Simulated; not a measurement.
# Cl4K2Pd, r2SCAN with spin-orbit coupling: a self-consistent calculation at fixed positions

Program: an electronic-structure code (development build), plane waves with its own PAW datasets. The cell matches entry 2107184 of the Crystallography Open Database, at 1.026 times its volume per atom.

## Input

Lengths are in Å, energies in eV and positions fractional. Keys for the starting density, mixing and convergence are left out.

```yaml
crystal:
  lattice:
    - [7.087318, 0.0, 0.0]
    - [0.0, 7.087318, 0.0]
    - [0.0, 0.0, 4.115363]
  atoms:
    - { symbol: Cl, position: [0.23214, 0.23214, 0.0] }
    - { symbol: Cl, position: [0.76786, 0.23214, 0.0] }
    - { symbol: Cl, position: [0.76786, 0.76786, 0.0] }
    - { symbol: Cl, position: [0.23214, 0.76786, 0.0] }
    - { symbol: K, position: [0.0, 0.5, 0.5] }
    - { symbol: K, position: [0.5, 0.0, 0.5] }
    - { symbol: Pd, position: [0.0, 0.0, 0.0], spin: 1, spin_axis: [0.0, 0.0, 1.0] }
kpoints:
  mp_grid: { grid: [3, 3, 5], shift: [0.5, 0.5, 0.5] }
magnetization:
  noncollinear: true
  spin_orbit: true
scf:
  occupations: { method: fermi_dirac, width: 0.0326 }
hamiltonian:
  pseudopotentials: { kind: paw_fr }
  xc: r2scan
basis:
  ecutwfc: 500
```

## Result

- Free energy: -14406.4287 eV per cell, -2058.0612 eV per atom (its zero depends on the PAW datasets)
- Energy extrapolated to zero smearing: -14406.4287 eV per cell
- Valence electrons: 64
- k-points at the start of the run: 9
- Spin: spinor wavefunctions, with every site's spin moment under 0.01 μB

Electrons near each atom are the smooth valence density's integral over a sphere (radii in Å: Cl 1.28, K 1.40, Pd 1.40). The spheres may overlap, only waves up to 11 Å⁻¹ are summed, and the values aren't ionic charges.

| Atom | Electrons |
|---|---|
| Cl 1 | 6.25 |
| Cl 2 | 6.25 |
| Cl 3 | 6.25 |
| Cl 4 | 6.25 |
| K 5 | 7.81 |
| K 6 | 7.81 |
| Pd 7 | 17.35 |

Long-wave Fourier components of the smooth valence density, as its integral over the cell times exp(-iG·r), in electrons:

| h k l | d, Å | Re | Im |
|---|---|---|---|
| 0 1 0 | 7.087 | 19.3 | 0.00 |
| 1 0 0 | 7.087 | 19.3 | 0.00 |
| 1 1 0 | 5.011 | 1.45 | 0.00 |
| 1 -1 0 | 5.011 | 1.45 | 0.00 |
| 0 0 1 | 4.115 | 20.9 | 0.00 |
| 0 1 1 | 3.559 | 14.9 | 0.00 |
| 0 1 -1 | 3.559 | 14.9 | 0.00 |
| 1 0 1 | 3.559 | 14.9 | 0.00 |
| 1 0 -1 | 3.559 | 14.9 | 0.00 |
| 0 2 0 | 3.544 | 7.65 | 0.00 |
| 2 0 0 | 3.544 | 7.65 | 0.00 |
| 1 1 1 | 3.180 | 22.8 | 0.00 |
| 1 1 -1 | 3.180 | 22.8 | 0.00 |
| 1 -1 1 | 3.180 | 22.8 | 0.00 |

This state isn't known to be the ground state.
